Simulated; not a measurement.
# Ti4P4, PBE +U with spin-orbit coupling: a self-consistent calculation at fixed positions

Program: an electronic-structure code (development build), plane waves with its own PAW datasets. The cell matches entry 9008969 of the Crystallography Open Database, at 1.044 times its volume per atom.

## Input

Lengths are in Å, energies in eV and positions fractional. Keys for the starting density, mixing and convergence are left out.

```yaml
crystal:
  lattice:
    - [3.56332664, 0.0, 0.0]
    - [-1.78166332, 3.08593419, 0.0]
    - [0.0, 0.0, 11.9183285]
  atoms:
    - { symbol: Ti, position: [0.33333, 0.66667, 0.125], spin: 1, spin_axis: [0.0, 0.0, 1.0] }
    - { symbol: Ti, position: [0.66666, 0.33333, 0.625], spin: 1, spin_axis: [0.0, 0.0, 1.0] }
    - { symbol: Ti, position: [0.33333, 0.66667, 0.375], spin: 1, spin_axis: [0.0, 0.0, 1.0] }
    - { symbol: Ti, position: [0.66667, 0.33334, 0.875], spin: 1, spin_axis: [0.0, 0.0, 1.0] }
    - { symbol: P, position: [0.0, 0.0, 0.0] }
    - { symbol: P, position: [0.0, 0.0, 0.5] }
    - { symbol: P, position: [0.66667, 0.33333, 0.25] }
    - { symbol: P, position: [0.33334, 0.66667, 0.75] }
kpoints:
  mp_grid: { grid: [6, 6, 2], shift: [0.0, 0.0, 0.5] }
magnetization:
  noncollinear: true
  spin_orbit: true
scf:
  occupations: { method: fermi_dirac }
hamiltonian:
  pseudopotentials: { kind: paw_fr }
  xc: pbe
  hubbard:
    projectors: all-electron-ortho-atomic
    sites: [{ species: Ti, l: d, u: 3.16, j: 0.48 }]
basis:
  ecutwfc: 420
```

## Result

- Free energy: -13020.2708 eV per cell, -1627.5338 eV per atom (its zero depends on the PAW datasets)
- Energy extrapolated to zero smearing: -13020.2541 eV per cell
- Valence electrons: 68
- k-points at the start of the run: 72 (the crystal's symmetry wasn't imposed)
- Spin: spinor wavefunctions
- Total spin moment of the cell: about (0.0, 0.0, 0.0) μB

Electrons near each atom are the smooth valence density's integral over a sphere (radii in Å: Ti 1.40, P 1.39). The spheres may overlap, only waves up to 11 Å⁻¹ are summed, and the values aren't ionic charges. The spin moments are the program's own, under a smooth weight round each atom that overlaps its neighbours', so an atom can show some of a neighbour's spin and they needn't add up to the total.

| Atom | Electrons | Spin moment (x, y, z), μB |
|---|---|---|
| Ti 1 | 10.95 | 0.00, 0.00, -0.04 |
| Ti 2 | 10.95 | 0.00, 0.00, 0.04 |
| Ti 3 | 10.95 | 0.00, 0.00, -0.04 |
| Ti 4 | 10.95 | 0.00, 0.00, 0.04 |
| P 5 | 4.82 | 0.00, 0.00, 0.00 |
| P 6 | 4.82 | 0.00, 0.00, 0.00 |
| P 7 | 4.82 | 0.00, 0.00, 0.00 |
| P 8 | 4.82 | 0.00, 0.00, 0.00 |

Eigenvalues of the Hubbard occupation matrices (spin and orbital together):

- Ti 1 3d: 0.10 0.13 0.14 0.16 0.20 0.31 0.32 0.32 0.33 0.79
- Ti 2 3d: 0.10 0.13 0.14 0.16 0.20 0.31 0.32 0.32 0.33 0.79
- Ti 3 3d: 0.10 0.13 0.14 0.16 0.20 0.31 0.32 0.32 0.33 0.79
- Ti 4 3d: 0.10 0.13 0.14 0.16 0.20 0.31 0.32 0.32 0.33 0.79

Long-wave Fourier components of the smooth valence density, as its integral over the cell times exp(-iG·r), in electrons:

| h k l | d, Å | Re | Im |
|---|---|---|---|
| 0 0 2 | 5.959 | -0.04 | 0.00 |
| 0 1 0 | 3.086 | -12.9 | 0.00 |
| 1 0 0 | 3.086 | -12.9 | 0.00 |
| 1 -1 0 | 3.086 | -12.9 | 0.00 |
| 0 1 1 | 2.987 | 14.6 | 0.00 |
| 0 1 -1 | 2.987 | -14.6 | 0.00 |
| 1 0 1 | 2.987 | -14.6 | 0.00 |
| 1 0 -1 | 2.987 | 14.6 | 0.00 |
| 1 -1 1 | 2.987 | 14.6 | 0.00 |
| 1 -1 -1 | 2.987 | -14.6 | 0.00 |
| 0 0 4 | 2.980 | -21.4 | 0.00 |
| 0 1 2 | 2.740 | 4.45 | 0.00 |
| 0 1 -2 | 2.740 | 4.45 | 0.00 |
| 1 0 2 | 2.740 | 4.45 | 0.00 |

This state isn't known to be the ground state.
